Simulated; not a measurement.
# Se2CrCu, revPBE0: a self-consistent calculation at fixed positions

Program: an electronic-structure code (development build), plane waves with its own PAW datasets. The cell is strained, with displaced atoms. It was generated, and needn't be a real material.

## Input

Lengths are in Å, energies in eV and positions fractional. Keys for the starting density, mixing and convergence are left out.

```yaml
crystal:
  lattice:
    - [3.660973, -0.003015, 0.001501]
    - [-1.833097, 3.260453, -0.027354]
    - [-1.82872, 1.033867, 6.449286]
  atoms:
    - { symbol: Se, position: [0.239971, 0.748662, 0.769503] }
    - { symbol: Cr, position: [0.038216, 0.045489, 0.998524], spin: 3.0 }
    - { symbol: Cu, position: [0.216473, 0.870698, 0.434762], spin: 1.0 }
    - { symbol: Se, position: [0.771208, 0.267416, 0.216169] }
kpoints:
  mp_grid: { grid: [6, 6, 3], shift: [0, 0, 0] }
magnetization:
  spin_polarized: true
scf:
  occupations: { method: fermi_dirac, width: 0.0189 }
hamiltonian:
  pseudopotentials: { kind: paw }
  xc: revpbe0
basis:
  ecutwfc: 420
```

## Result

- Free energy: -20956.0247 eV per cell, -5239.0062 eV per atom (its zero depends on the PAW datasets)
- Energy extrapolated to zero smearing: -20956.0247 eV per cell
- Valence electrons: 65
- k-points at the start of the run: 56
- Spin: collinear
- Total spin moment of the cell: about 3.0 μB

Electrons near each atom are the smooth valence density's integral over a sphere (radii in Å: Se 1.40, Cr 1.40, Cu 1.40). The spheres may overlap, only waves up to 11 Å⁻¹ are summed, and the values aren't ionic charges. The spin moments are the program's own, from other spheres that don't overlap.

| Atom | Electrons | Spin moment, μB |
|---|---|---|
| Se 1 | 15.23 | -0.12 |
| Cr 2 | 13.14 | 3.01 |
| Cu 3 | 18.66 | -0.03 |
| Se 4 | 15.27 | -0.08 |

Long-wave Fourier components of the smooth valence density, as its integral over the cell times exp(-iG·r), in electrons:

| h k l | d, Å | Re | Im |
|---|---|---|---|
| 0 0 1 | 6.458 | 1.10 | -6.69 |
| 0 0 2 | 3.229 | -1.43 | 9.26 |
| 0 1 0 | 3.222 | 18.4 | 8.24 |
| 1 -1 -1 | 3.147 | 17.6 | 8.39 |
| 1 0 0 | 3.144 | 14.6 | -16.9 |
| 0 1 1 | 3.073 | -18.0 | -16.4 |
| 1 -1 0 | 3.041 | -20.9 | -12.0 |
| 1 0 -1 | 3.036 | -9.14 | 13.8 |
| 0 1 -1 | 2.725 | 15.2 | -9.92 |
| 1 -1 -2 | 2.656 | 13.4 | -3.20 |
| 1 0 1 | 2.655 | 20.2 | 9.44 |
| 1 -1 1 | 2.475 | 8.18 | 13.3 |
| 0 1 2 | 2.474 | 1.80 | 10.9 |
| 1 0 -2 | 2.472 | -7.66 | -12.0 |

This state isn't known to be the ground state.
